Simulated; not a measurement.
# O2AgSc, a composed functional: a self-consistent calculation at fixed positions

Program: an electronic-structure code (development build), plane waves with its own PAW datasets. The cell is a known structure type with other elements put in, at an estimated volume. It was generated, and needn't be a real material.

## Input

Lengths are in Å, energies in eV and positions fractional. Keys for the starting density, mixing and convergence are left out.

```yaml
crystal:
  lattice:
    - [0.0, 2.974566, 0.0]
    - [3.217081, -1.487283, 0.0]
    - [1.920558, 0.0, -5.915434]
  atoms:
    - { symbol: O, position: [0.1457, 0.2914, 0.301] }
    - { symbol: O, position: [0.8543, 0.7086, 0.699] }
    - { symbol: Ag, position: [0.0, 0.0, 0.0] }
    - { symbol: Sc, position: [0.5, 0.0, 0.5] }
kpoints:
  mp_grid: { grid: [4, 4, 2], shift: [0, 0, 0] }
magnetization:
  spin_polarized: false
scf:
  occupations: { method: fermi_dirac }
hamiltonian:
  pseudopotentials: { kind: paw }
  xc:
    exchange: pbe
    correlation: pbe
    exx: [{ coeff: 0.27, omega: 0.467 }, { coeff: 0.104 }]
basis:
  ecutwfc: 420
```

## Result

The hybrid ran on the mesh above. Its free energy and density were then corrected to a 7×6×3 mesh, by adding the change that a PBE run showed between the two meshes.

- Free energy: -10866.8462 eV per cell, -2716.7116 eV per atom (its zero depends on the PAW datasets)
- Valence electrons: 42
- k-points at the start of the run: 14
- Spin: not polarised

Electrons near each atom are the smooth valence density's integral over a sphere (radii in Å: O 0.95, Ag 1.40, Sc 1.40). The spheres may overlap, only waves up to 11 Å⁻¹ are summed, and the values aren't ionic charges.

| Atom | Electrons |
|---|---|
| O 1 | 5.74 |
| O 2 | 5.74 |
| Ag 3 | 17.87 |
| Sc 4 | 10.30 |

Long-wave Fourier components of the smooth valence density, as the integral over the cell of the density times exp(-iG·r), in electrons:

| h k l | d, Å | Re | Im |
|---|---|---|---|
| 0 0 1 | 5.915 | 4.23 | 0.00 |
| 0 1 1 | 3.143 | -1.43 | 0.00 |
| 0 1 0 | 3.060 | 16.9 | 0.00 |
| 0 0 2 | 2.958 | 11.5 | 0.00 |
| 1 0 0 | 2.675 | 11.1 | 0.00 |
| 1 -1 0 | 2.675 | 11.1 | 0.00 |
| 1 0 1 | 2.571 | 9.00 | 0.00 |
| 1 -1 -1 | 2.571 | 9.00 | 0.00 |
| 0 1 2 | 2.558 | 23.3 | 0.00 |
| 0 1 -1 | 2.429 | 13.1 | 0.00 |
| 1 0 -1 | 2.323 | 19.0 | 0.00 |
| 1 -1 1 | 2.323 | 19.0 | 0.00 |
| 1 0 2 | 2.132 | 4.76 | 0.00 |
| 1 -1 -2 | 2.132 | 4.76 | 0.00 |

This state isn't known to be the ground state.
